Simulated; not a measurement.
# Zn2V4O8, PBE: a self-consistent calculation at fixed positions

Program: an electronic-structure code (development build), plane waves with its own PAW datasets. The cell matches entry 9009795 of the Crystallography Open Database, at 0.972 times its volume per atom.

## Input

Lengths are in Å, energies in eV and positions fractional. Keys for the starting density, mixing and convergence are left out.

```yaml
crystal:
  lattice:
    - [0.0, 4.15634271, 4.15634271]
    - [4.15634271, 0.0, 4.15634271]
    - [4.15634271, 4.15634271, 0.0]
  atoms:
    - { symbol: Zn, position: [0.0, 0.0, 0.0] }
    - { symbol: Zn, position: [0.25, 0.25, 0.25] }
    - { symbol: V, position: [0.625, 0.625, 0.625], spin: 2.0 }
    - { symbol: V, position: [0.125, 0.625, 0.625], spin: 2.0 }
    - { symbol: V, position: [0.625, 0.625, 0.125], spin: -2.0 }
    - { symbol: V, position: [0.625, 0.125, 0.625], spin: -2.0 }
    - { symbol: O, position: [0.389, 0.389, 0.389] }
    - { symbol: O, position: [0.417, 0.861, 0.861] }
    - { symbol: O, position: [0.389, 0.389, 0.833] }
    - { symbol: O, position: [0.861, 0.417, 0.861] }
    - { symbol: O, position: [0.833, 0.389, 0.389] }
    - { symbol: O, position: [0.861, 0.861, 0.861] }
    - { symbol: O, position: [0.389, 0.833, 0.389] }
    - { symbol: O, position: [0.861, 0.861, 0.417] }
kpoints:
  mp_grid: { grid: [4, 4, 4], shift: [0.0, 0.0, 0.0] }
magnetization:
  spin_polarized: true
scf:
  occupations: { method: fermi_dirac, width: 0.1358 }
hamiltonian:
  pseudopotentials: { kind: paw }
  xc: pbe
basis:
  ecutwfc: 420
```

## Result

- Free energy: -22835.6123 eV per cell, -1631.1152 eV per atom (its zero depends on the PAW datasets)
- Energy extrapolated to zero smearing: -22835.3455 eV per cell
- Valence electrons: 124
- k-points at the start of the run: 18
- Spin: collinear
- Total spin moment of the cell: about 0.0 μB

Electrons near each atom are the smooth valence density's integral over a sphere (radii in Å: Zn 1.40, V 1.40, O 0.95). The spheres may overlap, only waves up to 11 Å⁻¹ are summed, and the values aren't ionic charges. The spin moments are the program's own, from other spheres that don't overlap.

| Atom | Electrons | Spin moment, μB |
|---|---|---|
| Zn 1 | 11.63 | 0.00 |
| Zn 2 | 11.63 | 0.00 |
| V 3 | 13.22 | 1.28 |
| V 4 | 13.22 | 1.28 |
| V 5 | 13.22 | -1.28 |
| V 6 | 13.22 | -1.28 |
| O 7 | 5.80 | 0.00 |
| O 8 | 5.80 | 0.00 |
| O 9 | 5.80 | 0.00 |
| O 10 | 5.80 | 0.00 |
| O 11 | 5.80 | 0.00 |
| O 12 | 5.80 | 0.00 |
| O 13 | 5.80 | 0.00 |
| O 14 | 5.80 | 0.00 |

Long-wave Fourier components of the smooth valence density, as its integral over the cell times exp(-iG·r), in electrons:

| h k l | d, Å | Re | Im |
|---|---|---|---|
| 0 0 1 | 4.799 | -8.84 | 8.84 |
| 0 1 0 | 4.799 | -8.84 | 8.84 |
| 1 0 0 | 4.799 | -8.84 | 8.84 |
| 1 1 1 | 4.799 | -8.84 | -8.84 |
| 0 1 -1 | 2.939 | 17.7 | 0.00 |
| 1 0 -1 | 2.939 | 17.7 | 0.00 |
| 1 1 2 | 2.939 | 17.7 | 0.00 |
| 1 2 1 | 2.939 | 17.7 | 0.00 |
| 1 -1 0 | 2.939 | 17.7 | 0.00 |
| 2 1 1 | 2.939 | 17.7 | 0.00 |
| 1 1 -1 | 2.506 | 16.8 | -16.8 |
| 1 2 0 | 2.506 | 16.8 | 16.8 |
| 1 2 2 | 2.506 | 16.8 | -16.8 |
| 2 1 0 | 2.506 | 16.8 | 16.8 |

This state isn't known to be the ground state.
